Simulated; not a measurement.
# Fe3GdSi2, a composed functional: a self-consistent calculation at fixed positions

Program: an electronic-structure code (development build), plane waves with its own PAW datasets. The cell is a known structure type with other elements put in, at an estimated volume. It was generated, and needn't be a real material.

## Input

Lengths are in Å, energies in eV and positions fractional. Keys for the starting density, mixing and convergence are left out.

```yaml
crystal:
  lattice:
    - [2.704575, 4.684458, 0.0]
    - [-2.704575, 4.684458, 0.0]
    - [0.0, 0.0, 3.227955]
  atoms:
    - { symbol: Fe, position: [0.5, 0.5, 0.5] }
    - { symbol: Fe, position: [0.5, 0.0, 0.5] }
    - { symbol: Fe, position: [0.0, 0.5, 0.5] }
    - { symbol: Gd, position: [0.0, 0.0, 0.0] }
    - { symbol: Si, position: [0.3333, 0.3334, 0.0] }
    - { symbol: Si, position: [0.6666, 0.6667, 0.0] }
kpoints:
  mp_grid: { grid: [4, 4, 6], shift: [0.0, 0.0, 0.5] }
magnetization:
  spin_polarized: false
scf:
  occupations: { method: fermi_dirac }
  lower_state_search: standard
hamiltonian:
  pseudopotentials: { kind: paw }
  xc: { exchange: r2scan, correlation: pbesol }
basis:
  ecutwfc: 500
```

## Result

- Free energy: -24101.8824 eV per cell, -4016.9804 eV per atom (its zero depends on the PAW datasets)
- Energy extrapolated to zero smearing: -24101.7060 eV per cell
- Valence electrons: 74
- k-points at the start of the run: 48 (the crystal's symmetry wasn't imposed)
- Spin: not polarised

Electrons near each atom are the smooth valence density's integral over a sphere (radii in Å: Fe 1.40, Gd 1.40, Si 1.40). The spheres may overlap, only waves up to 11 Å⁻¹ are summed, and the values aren't ionic charges.

| Atom | Electrons |
|---|---|
| Fe 1 | 16.35 |
| Fe 2 | 16.35 |
| Fe 3 | 16.35 |
| Gd 4 | 15.91 |
| Si 5 | 4.28 |
| Si 6 | 4.28 |

Long-wave Fourier components of the smooth valence density, as its integral over the cell times exp(-iG·r), in electrons:

| h k l | d, Å | Re | Im |
|---|---|---|---|
| 0 1 0 | 4.684 | -2.24 | 0.00 |
| 1 0 0 | 4.684 | -2.24 | 0.00 |
| 1 1 0 | 4.684 | -2.24 | 0.00 |
| 0 0 1 | 3.228 | -22.2 | 0.00 |
| 1 -1 0 | 2.705 | 0.20 | 0.00 |
| 1 2 0 | 2.705 | 0.20 | 0.00 |
| 2 1 0 | 2.705 | 0.20 | 0.00 |
| 0 1 1 | 2.658 | 19.3 | 0.00 |
| 0 1 -1 | 2.658 | 19.3 | 0.00 |
| 1 0 1 | 2.658 | 19.3 | 0.00 |
| 1 0 -1 | 2.658 | 19.3 | 0.00 |
| 1 1 1 | 2.658 | 19.3 | 0.00 |
| 1 1 -1 | 2.658 | 19.3 | 0.00 |
| 0 2 0 | 2.342 | 36.7 | 0.00 |

This state isn't known to be the ground state.
